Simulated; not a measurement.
# PbF2Se2O8, r2SCAN: a self-consistent calculation at fixed positions

Program: an electronic-structure code (development build), plane waves with its own PAW datasets. The cell is disordered. It was generated, and needn't be a real material.

## Input

Lengths are in Å, energies in eV and positions fractional. Keys for the starting density, mixing and convergence are left out.

```yaml
crystal:
  lattice:
    - [4.973395, 0.035318, 0.223877]
    - [-0.060425, 5.572573, 0.861377]
    - [-0.277324, -0.379788, 5.203375]
  atoms:
    - { symbol: Pb, position: [0.633993, 0.470446, 0.350723] }
    - { symbol: F, position: [0.549257, 0.695258, 0.839334] }
    - { symbol: F, position: [0.118688, 0.596353, 0.39255] }
    - { symbol: Se, position: [0.471684, 0.964825, 0.484288] }
    - { symbol: Se, position: [0.974608, 0.922354, 0.727278] }
    - { symbol: O, position: [0.720742, 0.217923, 0.959721] }
    - { symbol: O, position: [0.05329, 0.931689, 0.259899] }
    - { symbol: O, position: [0.696276, 0.88073, 0.09919] }
    - { symbol: O, position: [0.171495, 0.267042, 0.287523] }
    - { symbol: O, position: [0.038225, 0.342569, 0.648246] }
    - { symbol: O, position: [0.904306, 0.531046, 0.927922] }
    - { symbol: O, position: [0.232629, 0.691616, 0.048688] }
    - { symbol: O, position: [0.404641, 0.385651, 0.792845] }
kpoints:
  mp_grid: { grid: [4, 3, 4], shift: [0.5, 0.5, 0.5] }
magnetization:
  spin_polarized: false
scf:
  occupations: { method: fermi_dirac, width: 0.1156 }
  lower_state_search: "off"
hamiltonian:
  pseudopotentials: { kind: paw }
  xc: r2scan
basis:
  ecutwfc: 500
```

## Result

- Free energy: -29003.2155 eV per cell, -2231.0166 eV per atom (its zero depends on the PAW datasets)
- Energy extrapolated to zero smearing: -29003.0268 eV per cell
- Valence electrons: 108
- k-points at the start of the run: 24
- Spin: not polarised

Electrons near each atom are the smooth valence density's integral over a sphere (radii in Å: Pb 1.40, F 0.96, Se 1.40, O 0.95). The spheres may overlap, only waves up to 11 Å⁻¹ are summed, and the values aren't ionic charges.

| Atom | Electrons |
|---|---|
| Pb 1 | 11.78 |
| F 2 | 6.60 |
| F 3 | 6.64 |
| Se 4 | 14.66 |
| Se 5 | 14.49 |
| O 6 | 5.27 |
| O 7 | 5.27 |
| O 8 | 5.33 |
| O 9 | 5.29 |
| O 10 | 5.26 |
| O 11 | 5.28 |
| O 12 | 5.26 |
| O 13 | 5.23 |

Long-wave Fourier components of the smooth valence density, as its integral over the cell times exp(-iG·r), in electrons:

| h k l | d, Å | Re | Im |
|---|---|---|---|
| 0 1 0 | 5.621 | 2.36 | 10.4 |
| 0 0 1 | 5.207 | -7.39 | 2.59 |
| 1 0 0 | 4.978 | 1.99 | 2.51 |
| 0 1 1 | 3.984 | -8.69 | 8.94 |
| 1 1 0 | 3.734 | 2.46 | 1.39 |
| 1 -1 0 | 3.720 | 1.40 | 0.17 |
| 0 1 -1 | 3.675 | -5.35 | -1.39 |
| 1 0 -1 | 3.615 | 8.50 | 3.54 |
| 1 0 1 | 3.582 | 0.39 | 14.5 |
| 1 -1 -1 | 3.117 | 8.75 | -4.16 |
| 1 1 1 | 3.104 | 6.30 | 9.90 |
| 1 1 -1 | 2.969 | 13.0 | 1.50 |
| 1 -1 1 | 2.944 | 0.41 | 12.3 |
| 0 2 0 | 2.810 | 14.0 | 17.2 |

This state isn't known to be the ground state.
